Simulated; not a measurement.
# Cd2Be2Na2, r2SCAN0: a self-consistent calculation at fixed positions

Program: an electronic-structure code (development build), plane waves with its own PAW datasets. The cell is a known structure type with other elements put in, at an estimated volume. It was generated, and needn't be a real material.

## Input

Lengths are in Å, energies in eV and positions fractional. Keys for the starting density, mixing and convergence are left out.

```yaml
crystal:
  lattice:
    - [4.069001, 0.0, 0.0]
    - [-2.0345, 3.523859, 0.0]
    - [0.0, 0.0, 9.151324]
  atoms:
    - { symbol: Cd, position: [0.3333, 0.6667, 0.25] }
    - { symbol: Cd, position: [0.6666, 0.3333, 0.75] }
    - { symbol: Be, position: [0.3333, 0.6667, 0.75] }
    - { symbol: Be, position: [0.6666, 0.3333, 0.25] }
    - { symbol: Na, position: [0.0, 0.0, 0.0] }
    - { symbol: Na, position: [0.0, 0.0, 0.5] }
kpoints:
  mp_grid: { grid: [3, 3, 1], shift: [0, 0, 0] }
magnetization:
  spin_polarized: false
scf:
  occupations: { method: fermi_dirac, width: 0.0405 }
hamiltonian:
  pseudopotentials: { kind: paw }
  xc: r2scan0
basis:
  ecutwfc: 500
```

## Result

The hybrid ran on the mesh above. Its free energy and density were then corrected to a 5×5×2 mesh, by adding the change that an r2SCAN run showed between the two meshes.

- Free energy: -19696.1181 eV per cell, -3282.6863 eV per atom (its zero depends on the PAW datasets)
- Valence electrons: 62
- k-points at the start of the run: 4
- Spin: not polarised

Electrons near each atom are the smooth valence density's integral over a sphere (radii in Å: Cd 1.40, Be 1.31, Na 1.40). The spheres may overlap, only waves up to 11 Å⁻¹ are summed, and the values aren't ionic charges.

| Atom | Electrons |
|---|---|
| Cd 1 | 18.93 |
| Cd 2 | 18.93 |
| Be 3 | 1.71 |
| Be 4 | 1.71 |
| Na 5 | 8.25 |
| Na 6 | 8.25 |

Long-wave Fourier components of the smooth valence density, as its integral over the cell times exp(-iG·r), in electrons:

| h k l | d, Å | Re | Im |
|---|---|---|---|
| 0 0 2 | 4.576 | -20.3 | 0.00 |
| 0 1 0 | 3.524 | -1.37 | 0.00 |
| 1 0 0 | 3.524 | -1.38 | 0.00 |
| 1 -1 0 | 3.524 | -1.38 | 0.00 |
| 0 1 1 | 3.288 | 23.6 | 0.00 |
| 0 1 -1 | 3.288 | -23.6 | 0.00 |
| 1 0 1 | 3.288 | -23.6 | -0.01 |
| 1 0 -1 | 3.288 | 23.6 | 0.01 |
| 1 -1 1 | 3.288 | 23.6 | 0.01 |
| 1 -1 -1 | 3.288 | -23.6 | -0.01 |
| 0 1 2 | 2.792 | 26.0 | 0.00 |
| 0 1 -2 | 2.792 | 26.0 | 0.00 |
| 1 0 2 | 2.792 | 26.0 | 0.00 |
| 1 0 -2 | 2.792 | 26.0 | 0.00 |

This state isn't known to be the ground state.
